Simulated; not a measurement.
# K2Mn2As2, a composed functional +U: a self-consistent calculation at fixed positions

Program: an electronic-structure code (development build), plane waves with its own PAW datasets. The cell is a known structure type with other elements put in, at an estimated volume. It was generated, and needn't be a real material.

## Input

Lengths are in Å, energies in eV and positions fractional. Keys for the starting density, mixing and convergence are left out.

```yaml
crystal:
  lattice:
    - [4.21693, 0.0, 0.0]
    - [-2.108465, 3.651971, 0.0]
    - [0.0, 0.0, 10.202379]
  atoms:
    - { symbol: K, position: [0.0, 0.0, 0.0] }
    - { symbol: K, position: [0.0, 0.0, 0.5] }
    - { symbol: Mn, position: [0.3333, 0.6667, 0.75] }
    - { symbol: Mn, position: [0.6666, 0.3333, 0.25] }
    - { symbol: As, position: [0.3333, 0.6667, 0.25] }
    - { symbol: As, position: [0.6666, 0.3333, 0.75] }
kpoints:
  mp_grid: { grid: [5, 5, 2], shift: [0.0, 0.0, 0.5] }
magnetization:
  spin_polarized: false
scf:
  occupations: { method: fermi_dirac, width: 0.0118 }
  lower_state_search: "off"
hamiltonian:
  pseudopotentials: { kind: paw }
  xc: { exchange: r2scan, correlation: pbe }
  hubbard:
    projectors: all-electron-ortho-atomic
    sites: [{ species: As, l: p, u_eff: 2.64 }]
basis:
  ecutwfc: 500
```

## Result

- Free energy: -20613.7046 eV per cell, -3435.6174 eV per atom (its zero depends on the PAW datasets)
- Energy extrapolated to zero smearing: -20613.7033 eV per cell
- Valence electrons: 78
- k-points at the start of the run: 9
- Spin: not polarised

Electrons near each atom are the smooth valence density's integral over a sphere (radii in Å: K 1.40, Mn 1.40, As 1.40). The spheres may overlap, only waves up to 11 Å⁻¹ are summed, and the values aren't ionic charges.

| Atom | Electrons |
|---|---|
| K 1 | 7.84 |
| K 2 | 7.84 |
| Mn 3 | 14.27 |
| Mn 4 | 14.27 |
| As 5 | 14.29 |
| As 6 | 14.29 |

Eigenvalues of the Hubbard occupation matrices (for one spin):

- As 5 4p: 0.71 0.73 0.76
- As 6 4p: 0.71 0.73 0.76

Long-wave Fourier components of the smooth valence density, as the integral over the cell of the density times exp(-iG·r), in electrons:

| h k l | d, Å | Re | Im |
|---|---|---|---|
| 0 0 2 | 5.101 | -37.9 | 0.00 |
| 0 1 0 | 3.652 | -11.1 | 0.00 |
| 1 0 0 | 3.652 | -11.1 | -0.04 |
| 1 -1 0 | 3.652 | -11.1 | -0.04 |
| 0 1 1 | 3.438 | -0.26 | 0.00 |
| 0 1 -1 | 3.438 | 0.26 | 0.00 |
| 1 0 1 | 3.438 | 0.24 | 0.00 |
| 1 0 -1 | 3.438 | -0.24 | 0.00 |
| 1 -1 1 | 3.438 | -0.24 | 0.00 |
| 1 -1 -1 | 3.438 | 0.24 | 0.00 |
| 0 1 2 | 2.970 | 30.3 | 0.00 |
| 0 1 -2 | 2.970 | 30.3 | 0.00 |
| 1 0 2 | 2.970 | 30.3 | -0.01 |
| 1 0 -2 | 2.970 | 30.3 | -0.01 |

This state isn't known to be the ground state. Spin polarisation was switched off, and a magnetic state may lie much lower.
